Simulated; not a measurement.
# Br4, r2SCANh: a self-consistent calculation at fixed positions

Program: an electronic-structure code (development build), plane waves with its own PAW datasets. The cell is strained, with displaced atoms. It was generated, and needn't be a real material.

## Input

Lengths are in Å, energies in eV and positions fractional. Keys for the starting density, mixing and convergence are left out.

```yaml
crystal:
  lattice:
    - [3.398176, 2.295659, -0.002931]
    - [3.400774, -2.299478, 0.006867]
    - [-0.00521, 0.019064, -9.006678]
  atoms:
    - { symbol: Br, position: [0.141183, 0.869996, 0.885577] }
    - { symbol: Br, position: [0.370044, 0.643089, 0.38174] }
    - { symbol: Br, position: [0.867637, 0.12595, 0.107112] }
    - { symbol: Br, position: [0.636685, 0.344412, 0.6162] }
kpoints:
  mp_grid: { grid: [3, 3, 1], shift: [0, 0, 0] }
magnetization:
  spin_polarized: false
scf:
  occupations: { method: fermi_dirac }
hamiltonian:
  pseudopotentials: { kind: paw }
  xc: r2scanh
basis:
  ecutwfc: 500
```

## Result

The hybrid ran on the mesh above. Its free energy and density were then corrected to a 5×5×2 mesh, by adding the change that an r2SCAN run showed between the two meshes.

- Free energy: -11170.2418 eV per cell, -2792.5605 eV per atom (its zero depends on the PAW datasets)
- Valence electrons: 28
- k-points at the start of the run: 5
- Spin: not polarised

Electrons near each atom are the smooth valence density's integral over a sphere (radii in Å: Br 1.40). The spheres may overlap, only waves up to 11 Å⁻¹ are summed, and the values aren't ionic charges.

| Atom | Electrons |
|---|---|
| Br 1 | 5.97 |
| Br 2 | 5.88 |
| Br 3 | 5.97 |
| Br 4 | 5.88 |

Long-wave Fourier components of the smooth valence density, as its integral over the cell times exp(-iG·r), in electrons:

| h k l | d, Å | Re | Im |
|---|---|---|---|
| 0 0 1 | 9.007 | 0.30 | 0.16 |
| 0 0 2 | 4.503 | 2.63 | 0.09 |
| 0 1 0 | 3.809 | 0.77 | -0.11 |
| 1 0 0 | 3.805 | -0.11 | -0.03 |
| 0 1 -1 | 3.514 | 6.22 | -0.10 |
| 1 0 1 | 3.509 | 6.88 | -0.03 |
| 0 1 1 | 3.503 | 7.35 | 0.33 |
| 1 0 -1 | 3.502 | 7.05 | -0.20 |
| 1 1 0 | 3.400 | 13.1 | 0.02 |
| 1 1 -1 | 3.182 | 0.36 | -0.21 |
| 1 1 1 | 3.179 | 0.00 | -0.08 |
| 0 0 3 | 3.002 | 0.60 | -0.14 |
| 0 1 -2 | 2.914 | 8.41 | -0.03 |
| 1 0 2 | 2.911 | 8.09 | 0.05 |

This state isn't known to be the ground state.
